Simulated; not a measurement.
# Rh3Cr3As3, PBE: a self-consistent calculation at fixed positions

Program: an electronic-structure code (development build), plane waves with its own PAW datasets. The cell is strained, with displaced atoms. It was generated, and needn't be a real material.

## Input

Lengths are in Å, energies in eV and positions fractional. Keys for the starting density, mixing and convergence are left out.

```yaml
crystal:
  lattice:
    - [6.383429, -0.040273, 0.032657]
    - [-3.226592, 5.455535, -0.038688]
    - [0.019019, -0.015037, 3.755376]
  atoms:
    - { symbol: Rh, position: [0.260229, 0.006899, 0.993226] }
    - { symbol: Rh, position: [0.721256, 0.727958, 0.019744] }
    - { symbol: Rh, position: [0.004581, 0.259257, 0.034077] }
    - { symbol: Cr, position: [0.593329, 0.985255, 0.471534] }
    - { symbol: Cr, position: [0.408838, 0.402138, 0.483077] }
    - { symbol: Cr, position: [0.001427, 0.583734, 0.48347] }
    - { symbol: As, position: [0.986185, 0.00377, 0.498021] }
    - { symbol: As, position: [0.357881, 0.676087, 0.004829] }
    - { symbol: As, position: [0.653164, 0.337471, 0.015214] }
kpoints:
  mp_grid: { grid: [4, 4, 5], shift: [0.5, 0.0, 0.0] }
magnetization:
  spin_polarized: false
scf:
  occupations: { method: fermi_dirac }
  lower_state_search: "off"
hamiltonian:
  pseudopotentials: { kind: paw }
  xc: pbe
basis:
  ecutwfc: 420
```

## Result

- Free energy: -43909.9490 eV per cell, -4878.8832 eV per atom (its zero depends on the PAW datasets)
- Energy extrapolated to zero smearing: -43909.7312 eV per cell
- Valence electrons: 138
- k-points at the start of the run: 40
- Spin: not polarised

Electrons near each atom are the smooth valence density's integral over a sphere (radii in Å: Rh 1.40, Cr 1.40, As 1.40). The spheres may overlap, only waves up to 11 Å⁻¹ are summed, and the values aren't ionic charges.

| Atom | Electrons |
|---|---|
| Rh 1 | 16.54 |
| Rh 2 | 16.84 |
| Rh 3 | 16.57 |
| Cr 4 | 13.36 |
| Cr 5 | 13.37 |
| Cr 6 | 13.16 |
| As 7 | 14.68 |
| As 8 | 14.79 |
| As 9 | 14.69 |

Long-wave Fourier components of the smooth valence density, as its integral over the cell times exp(-iG·r), in electrons:

| h k l | d, Å | Re | Im |
|---|---|---|---|
| 1 -1 0 | 5.535 | 8.33 | 3.10 |
| 1 0 0 | 5.474 | 0.17 | 1.06 |
| 0 1 0 | 5.435 | 3.77 | -0.31 |
| 0 0 1 | 3.755 | 16.8 | -9.47 |
| 2 -1 0 | 3.191 | 2.72 | 5.76 |
| 1 -2 0 | 3.168 | 9.15 | 0.21 |
| 1 1 0 | 3.134 | 4.68 | -8.19 |
| 1 -1 1 | 3.126 | 0.75 | -1.50 |
| 1 0 1 | 3.103 | -5.40 | -1.23 |
| 0 1 -1 | 3.101 | -3.28 | -1.18 |
| 1 0 -1 | 3.090 | -10.8 | -0.81 |
| 1 -1 -1 | 3.089 | -4.93 | -2.03 |
| 0 1 1 | 3.078 | -6.18 | 1.45 |
| 2 -2 0 | 2.767 | 1.74 | 0.76 |

This state isn't known to be the ground state.
